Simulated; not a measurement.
# NdS2Tl, PBEsol with spin-orbit coupling: a self-consistent calculation at fixed positions

Program: an electronic-structure code (development build), plane waves with its own PAW datasets. The cell is a known structure type with other elements put in, at an estimated volume. It was generated, and needn't be a real material.

## Input

Lengths are in Å, energies in eV and positions fractional. Keys for the starting density, mixing and convergence are left out.

```yaml
crystal:
  lattice:
    - [2.003514, 3.470181, 0.0]
    - [-2.003514, 3.470181, 0.0]
    - [0.0, -2.313454, 7.566919]
  atoms:
    - { symbol: Nd, position: [0.0, 0.0, 0.0], spin: 3, spin_axis: [0.5, 0.86602, 0.0] }
    - { symbol: S, position: [0.27, 0.27, 0.81] }
    - { symbol: S, position: [0.73, 0.73, 0.19] }
    - { symbol: Tl, position: [0.5, 0.5, 0.5] }
kpoints:
  mp_grid: { grid: [5, 5, 3], shift: [0.5, 0.5, 0.5] }
magnetization:
  noncollinear: true
  spin_orbit: true
scf:
  occupations: { method: fermi_dirac }
hamiltonian:
  pseudopotentials: { kind: paw_fr }
  xc: pbesol
basis:
  ecutwfc: 420
```

## Result

- Free energy: -20348.5829 eV per cell, -5087.1457 eV per atom (its zero depends on the PAW datasets)
- Energy extrapolated to zero smearing: -20348.5072 eV per cell
- Valence electrons: 39
- k-points at the start of the run: 38
- Spin: spinor wavefunctions
- Total spin moment of the cell: about (-0.2, 2.9, 0.5) μB

Electrons near each atom are the smooth valence density's integral over a sphere (radii in Å: Nd 1.40, S 1.32, Tl 1.40). The spheres may overlap, only waves up to 11 Å⁻¹ are summed, and the values aren't ionic charges. The spin moments are the program's own, under a smooth weight round each atom that overlaps its neighbours', so an atom can show some of a neighbour's spin and they needn't add up to the total.

| Atom | Electrons | Spin moment (x, y, z), μB |
|---|---|---|
| Nd 1 | 11.64 | -0.20, 2.72, 0.42 |
| S 2 | 5.36 | 0.00, -0.04, -0.01 |
| S 3 | 5.36 | 0.00, -0.04, -0.01 |
| Tl 4 | 11.13 | 0.00, 0.00, 0.00 |

Long-wave Fourier components of the smooth valence density, as its integral over the cell times exp(-iG·r), in electrons:

| h k l | d, Å | Re | Im |
|---|---|---|---|
| 0 0 1 | 7.567 | 4.53 | 0.00 |
| 0 0 2 | 3.784 | 11.5 | 0.00 |
| 0 1 0 | 3.430 | -1.09 | 0.00 |
| 1 0 0 | 3.430 | -1.09 | 0.00 |
| 1 1 -1 | 3.430 | -1.09 | 0.00 |
| 0 1 -1 | 3.319 | 8.96 | 0.00 |
| 1 0 -1 | 3.319 | 8.96 | 0.00 |
| 1 1 0 | 3.318 | 8.96 | 0.00 |
| 0 1 1 | 2.961 | 17.8 | 0.00 |
| 1 0 1 | 2.961 | 17.8 | 0.00 |
| 1 1 -2 | 2.961 | 17.8 | 0.00 |
| 0 1 -2 | 2.757 | -3.09 | 0.00 |
| 1 0 -2 | 2.757 | -3.09 | 0.00 |
| 1 1 1 | 2.757 | -3.09 | 0.00 |

This state isn't known to be the ground state. An open f shell has many self-consistent states, and a run often ends in a higher one.
